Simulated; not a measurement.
# C4Hf4, PBE with spin-orbit coupling: a self-consistent calculation at fixed positions

Program: an electronic-structure code (development build), plane waves with its own PAW datasets. The cell is strained, with displaced atoms. It was generated, and needn't be a real material.

## Input

Lengths are in Å, energies in eV and positions fractional. Keys for the starting density, mixing and convergence are left out.

```yaml
crystal:
  lattice:
    - [-2.373306, -0.014824, 2.350613]
    - [2.276167, -4.631689, 2.283122]
    - [2.333504, 4.659378, 2.281164]
  atoms:
    - { symbol: C, position: [0.988438, 0.981263, 0.003953] }
    - { symbol: C, position: [0.971817, 0.494927, 0.49] }
    - { symbol: C, position: [0.492157, 0.004679, 0.501981] }
    - { symbol: C, position: [0.515547, 0.50326, 0.991646] }
    - { symbol: Hf, position: [0.989084, 0.253812, 0.747847] }
    - { symbol: Hf, position: [0.969732, 0.718698, 0.23706] }
    - { symbol: Hf, position: [0.499092, 0.232624, 0.282275] }
    - { symbol: Hf, position: [0.450774, 0.729119, 0.743477] }
kpoints:
  mp_grid: { grid: [5, 4, 4], shift: [0.0, 0.0, 0.5] }
magnetization:
  noncollinear: true
  spin_orbit: true
scf:
  occupations: { method: fermi_dirac, width: 0.0784 }
hamiltonian:
  pseudopotentials: { kind: paw_fr }
  xc: pbe
basis:
  ecutwfc: 420
```

## Result

- Free energy: -63969.9516 eV per cell, -7996.2440 eV per atom (its zero depends on the PAW datasets)
- Energy extrapolated to zero smearing: -63969.9417 eV per cell
- Valence electrons: 120
- k-points at the start of the run: 40
- Spin: spinor wavefunctions, with every site's spin moment under 0.01 μB

Electrons near each atom are the smooth valence density's integral over a sphere (radii in Å: C 1.06, Hf 1.40). The spheres may overlap, only waves up to 11 Å⁻¹ are summed, and the values aren't ionic charges.

| Atom | Electrons |
|---|---|
| C 1 | 3.79 |
| C 2 | 4.00 |
| C 3 | 3.93 |
| C 4 | 3.96 |
| Hf 5 | 24.26 |
| Hf 6 | 24.34 |
| Hf 7 | 24.38 |
| Hf 8 | 24.30 |

Long-wave Fourier components of the smooth valence density, as its integral over the cell times exp(-iG·r), in electrons:

| h k l | d, Å | Re | Im |
|---|---|---|---|
| 0 0 1 | 5.340 | -3.92 | 0.42 |
| 0 1 0 | 5.298 | -5.41 | -0.22 |
| 0 1 -1 | 4.645 | -0.98 | 7.59 |
| 1 0 0 | 3.340 | 0.44 | -0.15 |
| 0 1 1 | 3.243 | -0.40 | 3.97 |
| 1 0 -1 | 2.849 | -1.90 | 0.15 |
| 1 -1 0 | 2.829 | -6.38 | -1.10 |
| 1 1 0 | 2.822 | -0.38 | -0.09 |
| 1 0 1 | 2.815 | 12.1 | 1.00 |
| 0 1 -2 | 2.804 | -6.02 | -1.29 |
| 0 2 -1 | 2.786 | 9.14 | 2.29 |
| 1 1 -1 | 2.723 | -53.5 | -16.4 |
| 1 -1 1 | 2.700 | -54.8 | -1.17 |
| 0 0 2 | 2.670 | -54.0 | 2.33 |

This state isn't known to be the ground state.
